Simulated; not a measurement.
# Si15C16, r2SCAN: a self-consistent calculation at fixed positions

Program: an electronic-structure code (development build), plane waves with its own PAW datasets. The cell is a crystal's, with a point defect. It was generated, and needn't be a real material.

## Input

Lengths are in Å, energies in eV and positions fractional. Keys for the starting density, mixing and convergence are left out.

```yaml
crystal:
  lattice:
    - [6.2347615, 0.0, 0.0]
    - [-3.11738075, 5.39946185, 0.0]
    - [0.0, 0.0, 10.06913983]
  atoms:
    - { symbol: Si, position: [0.166666667, 0.833333333, 0.5] }
    - { symbol: Si, position: [0.166666667, 0.333333333, 0.0] }
    - { symbol: Si, position: [0.166666667, 0.333333333, 0.5] }
    - { symbol: Si, position: [0.666666667, 0.833333333, 0.0] }
    - { symbol: Si, position: [0.666666667, 0.833333333, 0.5] }
    - { symbol: Si, position: [0.666666667, 0.333333333, 0.0] }
    - { symbol: Si, position: [0.666666667, 0.333333333, 0.5] }
    - { symbol: Si, position: [0.333333333, 0.666666667, 0.25] }
    - { symbol: Si, position: [0.333333333, 0.666666667, 0.75] }
    - { symbol: Si, position: [0.333333333, 0.166666667, 0.25] }
    - { symbol: Si, position: [0.333333333, 0.166666667, 0.75] }
    - { symbol: Si, position: [0.833333333, 0.666666667, 0.25] }
    - { symbol: Si, position: [0.833333333, 0.666666667, 0.75] }
    - { symbol: Si, position: [0.833333333, 0.166666667, 0.25] }
    - { symbol: Si, position: [0.833333333, 0.166666667, 0.75] }
    - { symbol: C, position: [0.166666667, 0.833333333, 0.1895], spin: 0.5 }
    - { symbol: C, position: [0.166666667, 0.833333333, 0.6895] }
    - { symbol: C, position: [0.166666667, 0.333333333, 0.1895] }
    - { symbol: C, position: [0.166666667, 0.333333333, 0.6895] }
    - { symbol: C, position: [0.666666667, 0.833333333, 0.1895] }
    - { symbol: C, position: [0.666666667, 0.833333333, 0.6895] }
    - { symbol: C, position: [0.666666667, 0.333333333, 0.1895] }
    - { symbol: C, position: [0.666666667, 0.333333333, 0.6895] }
    - { symbol: C, position: [0.333333333, 0.666666667, 0.4395] }
    - { symbol: C, position: [0.333333333, 0.666666667, 0.9395], spin: 0.5 }
    - { symbol: C, position: [0.333333333, 0.166666667, 0.4395] }
    - { symbol: C, position: [0.333333333, 0.166666667, 0.9395], spin: 0.5 }
    - { symbol: C, position: [0.833333333, 0.666666667, 0.4395] }
    - { symbol: C, position: [0.833333333, 0.666666667, 0.9395], spin: 0.5 }
    - { symbol: C, position: [0.833333333, 0.166666667, 0.4395] }
    - { symbol: C, position: [0.833333333, 0.166666667, 0.9395] }
kpoints:
  mp_grid: { grid: [4, 4, 2], shift: [0.0, 0.0, 0.5] }
magnetization:
  spin_polarized: true
scf:
  occupations: { method: fermi_dirac }
hamiltonian:
  pseudopotentials: { kind: paw }
  xc: r2scan
basis:
  ecutwfc: 500
```

## Result

- Free energy: -13613.6525 eV per cell, -439.1501 eV per atom (its zero depends on the PAW datasets)
- Energy extrapolated to zero smearing: -13613.6109 eV per cell
- Valence electrons: 124
- k-points at the start of the run: 5
- Spin: collinear
- Total spin moment of the cell: about 0.6 μB

Electrons near each atom are the smooth valence density's integral over a sphere (radii in Å: Si 1.40, C 1.06). The spheres may overlap, only waves up to 11 Å⁻¹ are summed, and the values aren't ionic charges. The spin moments are the program's own, from other spheres that don't overlap.

| Atom | Electrons | Spin moment, μB |
|---|---|---|
| Si 1 | 4.42 | 0.00 |
| Si 2 | 4.40 | 0.00 |
| Si 3 | 4.42 | 0.00 |
| Si 4 | 4.40 | 0.00 |
| Si 5 | 4.42 | 0.00 |
| Si 6 | 4.40 | 0.00 |
| Si 7 | 4.42 | 0.00 |
| Si 8 | 4.41 | 0.00 |
| Si 9 | 4.41 | 0.00 |
| Si 10 | 4.41 | 0.00 |
| Si 11 | 4.41 | 0.00 |
| Si 12 | 4.41 | 0.00 |
| Si 13 | 4.41 | 0.00 |
| Si 14 | 4.42 | 0.00 |
| Si 15 | 4.41 | 0.00 |
| C 16 | 3.91 | 0.37 |
| C 17 | 4.23 | 0.00 |
| C 18 | 4.24 | 0.00 |
| C 19 | 4.24 | 0.01 |
| C 20 | 4.24 | 0.00 |
| C 21 | 4.24 | 0.01 |
| C 22 | 4.24 | 0.00 |
| C 23 | 4.24 | 0.01 |
| C 24 | 4.24 | 0.02 |
| C 25 | 3.88 | -0.03 |
| C 26 | 4.24 | 0.02 |
| C 27 | 3.88 | -0.03 |
| C 28 | 4.24 | 0.02 |
| C 29 | 3.88 | -0.03 |
| C 30 | 4.25 | 0.00 |
| C 31 | 4.24 | 0.00 |

Long-wave Fourier components of the smooth valence density, as the integral over the cell of the density times exp(-iG·r), in electrons:

| h k l | d, Å | Re | Im |
|---|---|---|---|
| 0 0 1 | 10.069 | -3.51 | -0.04 |
| 1 0 0 | 5.399 | -1.28 | 2.33 |
| 1 -1 0 | 5.399 | 1.28 | 2.33 |
| 0 1 0 | 5.399 | -1.28 | -2.33 |
| 0 0 2 | 5.035 | -2.53 | -0.12 |
| 1 0 1 | 4.758 | -1.11 | 2.08 |
| 1 0 -1 | 4.758 | -1.16 | 2.02 |
| 1 -1 1 | 4.758 | 1.16 | 2.02 |
| 1 -1 -1 | 4.758 | 1.11 | 2.08 |
| 0 1 1 | 4.758 | -1.16 | -2.02 |
| 0 1 -1 | 4.758 | -1.11 | -2.08 |
| 1 0 2 | 3.682 | -0.77 | 1.47 |
| 1 0 -2 | 3.682 | -0.73 | 1.37 |
| 1 -1 2 | 3.682 | 0.73 | 1.37 |

This state isn't known to be the ground state.
